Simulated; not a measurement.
# Ca2Ti2O6Au4Hg8La4, PBE: a self-consistent calculation at fixed positions

Program: an electronic-structure code (development build), plane waves with its own PAW datasets. The cell is a stack of two films. It was generated, and needn't be a real material.

## Input

Lengths are in Å, energies in eV and positions fractional. Keys for the starting density, mixing and convergence are left out.

```yaml
crystal:
  lattice:
    - [5.781916, -0.006071, 0.004805]
    - [2.862773, -5.014696, 0.003099]
    - [0.012842, -0.002226, 15.45322]
  atoms:
    - { symbol: Ca, position: [0.211962, 0.38742, 0.217992] }
    - { symbol: Ca, position: [0.889288, 0.050923, 0.092154] }
    - { symbol: Ti, position: [0.563201, 0.708975, 0.156952] }
    - { symbol: Ti, position: [0.221068, 0.381622, 0.029771] }
    - { symbol: O, position: [0.717348, 0.378133, 0.218941] }
    - { symbol: O, position: [0.404463, 0.034287, 0.093541] }
    - { symbol: O, position: [0.204901, 0.859112, 0.214787] }
    - { symbol: O, position: [0.697671, 0.887192, 0.225689] }
    - { symbol: O, position: [0.905188, 0.558328, 0.097897] }
    - { symbol: O, position: [0.419068, 0.533574, 0.090312] }
    - { symbol: Au, position: [0.980323, 0.522181, 0.35183] }
    - { symbol: Au, position: [0.67529, 0.168631, 0.530743] }
    - { symbol: Au, position: [0.332992, 0.850507, 0.708351] }
    - { symbol: Au, position: [0.999804, 0.51729, 0.887974] }
    - { symbol: Hg, position: [0.992081, 0.009273, 0.353587] }
    - { symbol: Hg, position: [0.666167, 0.683607, 0.533521] }
    - { symbol: Hg, position: [0.334489, 0.352013, 0.710742] }
    - { symbol: Hg, position: [0.014686, 0.022091, 0.895571] }
    - { symbol: Hg, position: [0.496971, 0.507642, 0.352365] }
    - { symbol: Hg, position: [0.163394, 0.180849, 0.528687] }
    - { symbol: Hg, position: [0.85228, 0.852009, 0.712767] }
    - { symbol: Hg, position: [0.500017, 0.516675, 0.891475] }
    - { symbol: La, position: [0.504984, 0.994181, 0.348378] }
    - { symbol: La, position: [0.171045, 0.682144, 0.530297] }
    - { symbol: La, position: [0.845281, 0.34238, 0.71064] }
    - { symbol: La, position: [0.521485, 0.026822, 0.897851] }
kpoints:
  mp_grid: { grid: [4, 4, 2], shift: [0.5, 0.0, 0.0] }
magnetization:
  spin_polarized: false
scf:
  occupations: { method: fermi_dirac }
  lower_state_search: "off"
hamiltonian:
  pseudopotentials: { kind: paw }
  xc: pbe
basis:
  ecutwfc: 420
```

## Result

- Free energy: -200147.7886 eV per cell, -7697.9919 eV per atom (its zero depends on the PAW datasets)
- Energy extrapolated to zero smearing: -200147.5996 eV per cell
- Valence electrons: 360
- k-points at the start of the run: 16
- Spin: not polarised

Electrons near each atom are the smooth valence density's integral over a sphere (radii in Å: Ca 1.40, Ti 1.40, O 0.95, Au 1.40, Hg 1.40, La 1.40). The spheres may overlap, only waves up to 11 Å⁻¹ are summed, and the values aren't ionic charges.

| Atom | Electrons |
|---|---|
| Ca 1 | 8.77 |
| Ca 2 | 8.35 |
| Ti 3 | 12.32 |
| Ti 4 | 11.56 |
| O 5 | 5.63 |
| O 6 | 5.69 |
| O 7 | 5.60 |
| O 8 | 5.74 |
| O 9 | 5.71 |
| O 10 | 5.68 |
| Au 11 | 18.13 |
| Au 12 | 17.99 |
| Au 13 | 17.98 |
| Au 14 | 18.09 |
| Hg 15 | 18.78 |
| Hg 16 | 18.83 |
| Hg 17 | 18.82 |
| Hg 18 | 18.82 |
| Hg 19 | 18.85 |
| Hg 20 | 18.83 |
| Hg 21 | 18.83 |
| Hg 22 | 18.81 |
| La 23 | 8.65 |
| La 24 | 8.48 |
| La 25 | 8.47 |
| La 26 | 8.53 |

Long-wave Fourier components of the smooth valence density, as its integral over the cell times exp(-iG·r), in electrons:

| h k l | d, Å | Re | Im |
|---|---|---|---|
| 0 0 1 | 15.453 | -25.1 | 13.1 |
| 0 0 2 | 7.727 | -9.58 | 20.8 |
| 0 0 3 | 5.151 | 0.10 | 10.4 |
| 1 0 0 | 5.018 | 5.69 | -4.56 |
| 0 1 0 | 5.012 | -16.2 | 3.11 |
| 1 1 0 | 4.998 | 4.02 | -0.79 |
| 1 0 1 | 4.775 | 12.5 | -11.6 |
| 1 0 -1 | 4.771 | -6.19 | -15.0 |
| 0 1 1 | 4.768 | -12.6 | 12.5 |
| 0 1 -1 | 4.767 | -15.7 | -8.79 |
| 1 1 1 | 4.758 | -10.3 | 4.52 |
| 1 1 -1 | 4.754 | 13.1 | 8.67 |
| 1 0 2 | 4.211 | 0.44 | 30.8 |
| 1 0 -2 | 4.206 | 5.14 | -19.8 |

This state isn't known to be the ground state.
